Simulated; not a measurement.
# Pd3Lu, r2SCAN: a self-consistent calculation at fixed positions

Program: an electronic-structure code (development build), plane waves with its own PAW datasets. The cell is a known structure type with other elements put in, then strained and with its atoms displaced. It was generated, and needn't be a real material.

## Input

Lengths are in Å, energies in eV and positions fractional. Keys for the starting density, mixing and convergence are left out.

```yaml
crystal:
  lattice:
    - [3.846586, -0.012604, -0.006014]
    - [-0.012604, 3.849485, 0.000147]
    - [-0.006014, 0.000147, 3.855344]
  atoms:
    - { symbol: Pd, position: [0.012318, 0.491856, 0.52547] }
    - { symbol: Pd, position: [0.525381, 0.996481, 0.498941] }
    - { symbol: Pd, position: [0.489508, 0.521086, 0.959119] }
    - { symbol: Lu, position: [0.033814, 0.01878, 0.976211] }
kpoints:
  mp_grid: { grid: [5, 5, 5], shift: [0.0, 0.0, 0.5] }
magnetization:
  spin_polarized: false
scf:
  occupations: { method: fermi_dirac }
  lower_state_search: "off"
hamiltonian:
  pseudopotentials: { kind: paw }
  xc: r2scan
basis:
  ecutwfc: 500
```

## Result

- Free energy: -35703.2184 eV per cell, -8925.8046 eV per atom (its zero depends on the PAW datasets)
- Energy extrapolated to zero smearing: -35703.1906 eV per cell
- Valence electrons: 79
- k-points at the start of the run: 63
- Spin: not polarised

Electrons near each atom are the smooth valence density's integral over a sphere (radii in Å: Pd 1.40, Lu 1.40). The spheres may overlap, only waves up to 11 Å⁻¹ are summed, and the values aren't ionic charges.

| Atom | Electrons |
|---|---|
| Pd 1 | 17.78 |
| Pd 2 | 17.73 |
| Pd 3 | 17.79 |
| Lu 4 | 23.46 |

Long-wave Fourier components of the smooth valence density, as the integral over the cell of the density times exp(-iG·r), in electrons:

| h k l | d, Å | Re | Im |
|---|---|---|---|
| 0 0 1 | 3.855 | 5.31 | 8.52 |
| 0 1 0 | 3.849 | 5.79 | -0.90 |
| 1 0 0 | 3.846 | 5.51 | -3.92 |
| 1 -1 0 | 2.730 | 5.44 | 3.93 |
| 1 0 -1 | 2.727 | 4.50 | -6.42 |
| 0 1 1 | 2.724 | 5.48 | -2.28 |
| 0 1 -1 | 2.724 | 5.45 | 1.88 |
| 1 0 1 | 2.719 | 6.16 | -3.52 |
| 1 1 0 | 2.712 | 4.66 | -4.22 |
| 1 -1 -1 | 2.230 | 39.2 | -5.18 |
| 1 -1 1 | 2.225 | 38.3 | 0.59 |
| 1 1 -1 | 2.220 | 37.4 | -9.18 |
| 1 1 1 | 2.216 | 38.9 | -3.58 |
| 0 0 2 | 1.928 | 31.2 | 4.87 |

This state isn't known to be the ground state.
